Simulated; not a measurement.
# Bi2Cl4, a composed functional: a self-consistent calculation at fixed positions

Program: an electronic-structure code (development build), plane waves with its own PAW datasets. The cell is a known structure type with other elements put in, at an estimated volume. It was generated, and needn't be a real material.

## Input

Lengths are in Å, energies in eV and positions fractional. Keys for the starting density, mixing and convergence are left out.

```yaml
crystal:
  lattice:
    - [6.527307, 0.0, 0.0]
    - [0.0, 7.237509, 0.0]
    - [0.0, 0.0, 3.811056]
  atoms:
    - { symbol: Bi, position: [0.0, 0.0, 0.0] }
    - { symbol: Bi, position: [0.5, 0.5, 0.5] }
    - { symbol: Cl, position: [0.278, 0.362, 0.0] }
    - { symbol: Cl, position: [0.722, 0.638, 0.0] }
    - { symbol: Cl, position: [0.778, 0.138, 0.5] }
    - { symbol: Cl, position: [0.222, 0.862, 0.5] }
kpoints:
  mp_grid: { grid: [3, 3, 5], shift: [0.0, 0.5, 0.0] }
magnetization:
  spin_polarized: false
scf:
  occupations: { method: fermi_dirac }
  lower_state_search: "off"
hamiltonian:
  pseudopotentials: { kind: paw }
  xc: { exchange: { slater: 0.75, pbe: 0.25 }, correlation: lyp }
basis:
  ecutwfc: 420
```

## Result

- Free energy: -28313.1016 eV per cell, -4718.8503 eV per atom (its zero depends on the PAW datasets)
- Energy extrapolated to zero smearing: -28313.0372 eV per cell
- Valence electrons: 58
- k-points at the start of the run: 12
- Spin: not polarised

Electrons near each atom are the smooth valence density's integral over a sphere (radii in Å: Bi 1.40, Cl 1.28). The spheres may overlap, only waves up to 11 Å⁻¹ are summed, and the values aren't ionic charges.

| Atom | Electrons |
|---|---|
| Bi 1 | 12.78 |
| Bi 2 | 12.78 |
| Cl 3 | 6.20 |
| Cl 4 | 6.20 |
| Cl 5 | 6.20 |
| Cl 6 | 6.20 |

Long-wave Fourier components of the smooth valence density, as its integral over the cell times exp(-iG·r), in electrons:

| h k l | d, Å | Re | Im |
|---|---|---|---|
| 1 1 0 | 4.847 | 24.8 | 0.00 |
| 1 -1 0 | 4.847 | 24.8 | 0.00 |
| 0 2 0 | 3.619 | 15.9 | 0.00 |
| 0 1 1 | 3.372 | 7.11 | 0.00 |
| 0 1 -1 | 3.372 | 7.11 | 0.00 |
| 1 0 1 | 3.291 | 14.4 | 0.00 |
| 1 0 -1 | 3.291 | 14.4 | 0.00 |
| 2 0 0 | 3.264 | 2.60 | 0.00 |
| 1 2 0 | 3.165 | 14.3 | 0.00 |
| 1 -2 0 | 3.165 | -14.3 | 0.00 |
| 1 1 1 | 2.996 | -10.5 | 0.00 |
| 1 1 -1 | 2.996 | -10.5 | 0.00 |
| 1 -1 1 | 2.996 | 10.5 | 0.00 |
| 1 -1 -1 | 2.996 | 10.5 | 0.00 |

This state isn't known to be the ground state.
